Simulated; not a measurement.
# Na4O8Ga4, r2SCAN: a self-consistent calculation at fixed positions

Program: an electronic-structure code (development build), plane waves with its own PAW datasets. The cell is disordered. It was generated, and needn't be a real material.

## Input

Lengths are in Å, energies in eV and positions fractional. Keys for the starting density, mixing and convergence are left out.

```yaml
crystal:
  lattice:
    - [6.888813, -0.007534, -1.120006]
    - [-0.921153, 6.310141, -0.374487]
    - [0.619188, -0.195399, 5.256912]
  atoms:
    - { symbol: Na, position: [0.135117, 0.993765, 0.436806] }
    - { symbol: Na, position: [0.346612, 0.210673, 0.002393] }
    - { symbol: Na, position: [0.413091, 0.752591, 0.114255] }
    - { symbol: Na, position: [0.074582, 0.464944, 0.338077] }
    - { symbol: O, position: [0.355722, 0.329843, 0.528343] }
    - { symbol: O, position: [0.002066, 0.620495, 0.939183] }
    - { symbol: O, position: [0.872312, 0.81724, 0.106361] }
    - { symbol: O, position: [0.696651, 0.767235, 0.832744] }
    - { symbol: O, position: [0.017456, 0.916179, 0.856271] }
    - { symbol: O, position: [0.501205, 0.519475, 0.75875] }
    - { symbol: O, position: [0.231671, 0.722049, 0.697725] }
    - { symbol: O, position: [0.687471, 0.137954, 0.023961] }
    - { symbol: Ga, position: [0.674521, 0.501246, 0.316373] }
    - { symbol: Ga, position: [0.733696, 0.897717, 0.462478] }
    - { symbol: Ga, position: [0.984364, 0.283711, 0.797948] }
    - { symbol: Ga, position: [0.633273, 0.240954, 0.644894] }
kpoints:
  mp_grid: { grid: [3, 3, 4], shift: [0.5, 0.0, 0.0] }
magnetization:
  spin_polarized: false
scf:
  occupations: { method: fermi_dirac }
  lower_state_search: "off"
hamiltonian:
  pseudopotentials: { kind: paw }
  xc: r2scan
basis:
  ecutwfc: 500
```

## Result

- Free energy: -25641.4397 eV per cell, -1602.5900 eV per atom (its zero depends on the PAW datasets)
- Energy extrapolated to zero smearing: -25641.3222 eV per cell
- Valence electrons: 136
- k-points at the start of the run: 19
- Spin: not polarised

Electrons near each atom are the smooth valence density's integral over a sphere (radii in Å: Na 1.40, O 0.95, Ga 1.40). The spheres may overlap, only waves up to 11 Å⁻¹ are summed, and the values aren't ionic charges.

| Atom | Electrons |
|---|---|
| Na 1 | 8.34 |
| Na 2 | 8.28 |
| Na 3 | 8.29 |
| Na 4 | 8.31 |
| O 5 | 5.49 |
| O 6 | 5.37 |
| O 7 | 5.39 |
| O 8 | 5.36 |
| O 9 | 5.33 |
| O 10 | 5.40 |
| O 11 | 5.33 |
| O 12 | 5.44 |
| Ga 13 | 11.76 |
| Ga 14 | 11.93 |
| Ga 15 | 11.83 |
| Ga 16 | 12.09 |

Long-wave Fourier components of the smooth valence density, as the integral over the cell of the density times exp(-iG·r), in electrons:

| h k l | d, Å | Re | Im |
|---|---|---|---|
| 1 0 0 | 6.904 | 0.90 | 15.3 |
| 0 1 0 | 6.286 | -3.78 | -2.78 |
| 0 0 1 | 5.255 | -2.69 | 10.5 |
| 1 -1 0 | 5.010 | 8.84 | -1.53 |
| 1 1 0 | 4.355 | 3.18 | 7.64 |
| 1 0 -1 | 4.307 | 2.59 | -8.39 |
| 0 1 -1 | 4.289 | -11.9 | 2.63 |
| 1 0 1 | 4.066 | 4.93 | -1.83 |
| 0 1 1 | 3.815 | 13.3 | 9.46 |
| 1 -1 1 | 3.722 | -9.72 | -3.70 |
| 1 1 -1 | 3.569 | 0.68 | -13.6 |
| 1 -1 -1 | 3.537 | -0.81 | 5.48 |
| 2 0 0 | 3.452 | -1.77 | -17.0 |
| 2 -1 0 | 3.222 | -9.15 | 9.62 |

This state isn't known to be the ground state.
